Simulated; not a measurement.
# Cd2Ba4, a composed functional: a self-consistent calculation at fixed positions

Program: an electronic-structure code (development build), plane waves with its own PAW datasets. The cell is disordered. It was generated, and needn't be a real material.

## Input

Lengths are in Å, energies in eV and positions fractional. Keys for the starting density, mixing and convergence are left out.

```yaml
crystal:
  lattice:
    - [6.461087, 0.825321, -0.377921]
    - [-0.541701, 6.060291, 0.38429]
    - [0.549858, 1.151747, 7.203113]
  atoms:
    - { symbol: Cd, position: [0.837763, 0.010115, 0.83605] }
    - { symbol: Cd, position: [0.025974, 0.667413, 0.272197] }
    - { symbol: Ba, position: [0.340054, 0.965499, 0.937823] }
    - { symbol: Ba, position: [0.050792, 0.523891, 0.746778] }
    - { symbol: Ba, position: [0.623616, 0.400199, 0.136605] }
    - { symbol: Ba, position: [0.511609, 0.823164, 0.458989] }
kpoints:
  mp_grid: { grid: [3, 3, 3], shift: [0.0, 0.0, 0.0] }
magnetization:
  spin_polarized: false
scf:
  occupations: { method: fermi_dirac }
  lower_state_search: "off"
hamiltonian:
  pseudopotentials: { kind: paw }
  xc: { exchange: { pbe: 0.48, slater: 0.52 }, correlation: pbe }
basis:
  ecutwfc: 420
```

## Result

- Free energy: -39620.4752 eV per cell, -6603.4125 eV per atom (its zero depends on the PAW datasets)
- Energy extrapolated to zero smearing: -39620.3571 eV per cell
- Valence electrons: 80
- k-points at the start of the run: 14
- Spin: not polarised

Electrons near each atom are the smooth valence density's integral over a sphere (radii in Å: Cd 1.40, Ba 1.40). The spheres may overlap, only waves up to 11 Å⁻¹ are summed, and the values aren't ionic charges.

| Atom | Electrons |
|---|---|
| Cd 1 | 18.71 |
| Cd 2 | 18.67 |
| Ba 3 | 7.40 |
| Ba 4 | 7.37 |
| Ba 5 | 7.35 |
| Ba 6 | 7.35 |

Long-wave Fourier components of the smooth valence density, as its integral over the cell times exp(-iG·r), in electrons:

| h k l | d, Å | Re | Im |
|---|---|---|---|
| 0 0 1 | 7.146 | 11.7 | 0.51 |
| 1 0 0 | 6.518 | 17.7 | 9.65 |
| 0 1 0 | 5.956 | 6.28 | 19.3 |
| 0 1 1 | 5.139 | 22.7 | 13.0 |
| 1 0 1 | 4.891 | -5.79 | 5.99 |
| 1 0 -1 | 4.743 | 9.90 | 5.02 |
| 1 1 0 | 4.457 | -0.50 | 20.2 |
| 1 -1 0 | 4.339 | -13.1 | -1.53 |
| 0 1 -1 | 4.164 | -3.12 | -29.0 |
| 1 1 1 | 4.128 | 11.3 | 8.72 |
| 1 -1 -1 | 3.950 | 30.2 | -11.8 |
| 0 0 2 | 3.573 | -19.5 | 18.0 |
| 1 1 -1 | 3.510 | 7.19 | -1.66 |
| 1 -1 1 | 3.507 | -20.1 | 8.39 |

This state isn't known to be the ground state.
